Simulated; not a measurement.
# PtSnHfZnBrSb, r2SCAN: a self-consistent calculation at fixed positions

Program: an electronic-structure code (development build), plane waves with its own PAW datasets. The cell is a stack of two films. It was generated, and needn't be a real material.

## Input

Lengths are in Å, energies in eV and positions fractional. Keys for the starting density, mixing and convergence are left out.

```yaml
crystal:
  lattice:
    - [4.484024, -0.012734, 0.038792]
    - [2.25304, -3.943589, 0.017469]
    - [0.065403, 0.003752, 7.520072]
  atoms:
    - { symbol: Pt, position: [0.222075, 0.791646, 0.365327] }
    - { symbol: Sn, position: [0.534289, 0.14873, 0.152793] }
    - { symbol: Hf, position: [0.857334, 0.527517, 0.252246] }
    - { symbol: Zn, position: [0.749897, 0.350891, 0.63202] }
    - { symbol: Br, position: [0.394193, 0.051268, 0.859296] }
    - { symbol: Sb, position: [0.062903, 0.688671, 0.771473] }
kpoints:
  mp_grid: { grid: [5, 5, 3], shift: [0.5, 0.0, 0.5] }
magnetization:
  spin_polarized: false
scf:
  occupations: { method: fermi_dirac }
  lower_state_search: "off"
hamiltonian:
  pseudopotentials: { kind: paw }
  xc: r2scan
total_charge: -1
basis:
  ecutwfc: 500
```

## Result

- Free energy: -46909.2091 eV per cell, -7818.2015 eV per atom (its zero depends on the PAW datasets)
- Energy extrapolated to zero smearing: -46909.1464 eV per cell
- Valence electrons: 93
- k-points at the start of the run: 38
- Spin: not polarised

Electrons near each atom are the smooth valence density's integral over a sphere (radii in Å: Pt 1.40, Sn 1.40, Hf 1.40, Zn 1.40, Br 1.40, Sb 1.40). The spheres may overlap, only waves up to 11 Å⁻¹ are summed, and the values aren't ionic charges.

| Atom | Electrons |
|---|---|
| Pt 1 | 17.13 |
| Sn 2 | 12.76 |
| Hf 3 | 24.29 |
| Zn 4 | 11.25 |
| Br 5 | 6.51 |
| Sb 6 | 13.25 |

Long-wave Fourier components of the smooth valence density, as its integral over the cell times exp(-iG·r), in electrons:

| h k l | d, Å | Re | Im |
|---|---|---|---|
| 0 0 1 | 7.519 | -6.01 | -20.5 |
| 0 1 0 | 3.937 | -16.3 | 9.34 |
| 1 1 0 | 3.906 | -1.86 | -1.72 |
| 1 0 0 | 3.887 | 11.8 | 7.64 |
| 0 0 2 | 3.760 | -36.3 | 1.53 |
| 0 1 -1 | 3.490 | 3.27 | -13.4 |
| 1 1 1 | 3.487 | -28.5 | 20.9 |
| 0 1 1 | 3.486 | 9.94 | 0.08 |
| 1 0 1 | 3.475 | -1.16 | 1.73 |
| 1 1 -1 | 3.446 | -5.67 | -1.14 |
| 1 0 -1 | 3.431 | -13.2 | 0.07 |
| 1 1 2 | 2.729 | 13.3 | 5.05 |
| 1 0 2 | 2.724 | 6.27 | -0.47 |
| 0 1 -2 | 2.720 | 40.0 | -12.4 |

This state isn't known to be the ground state.
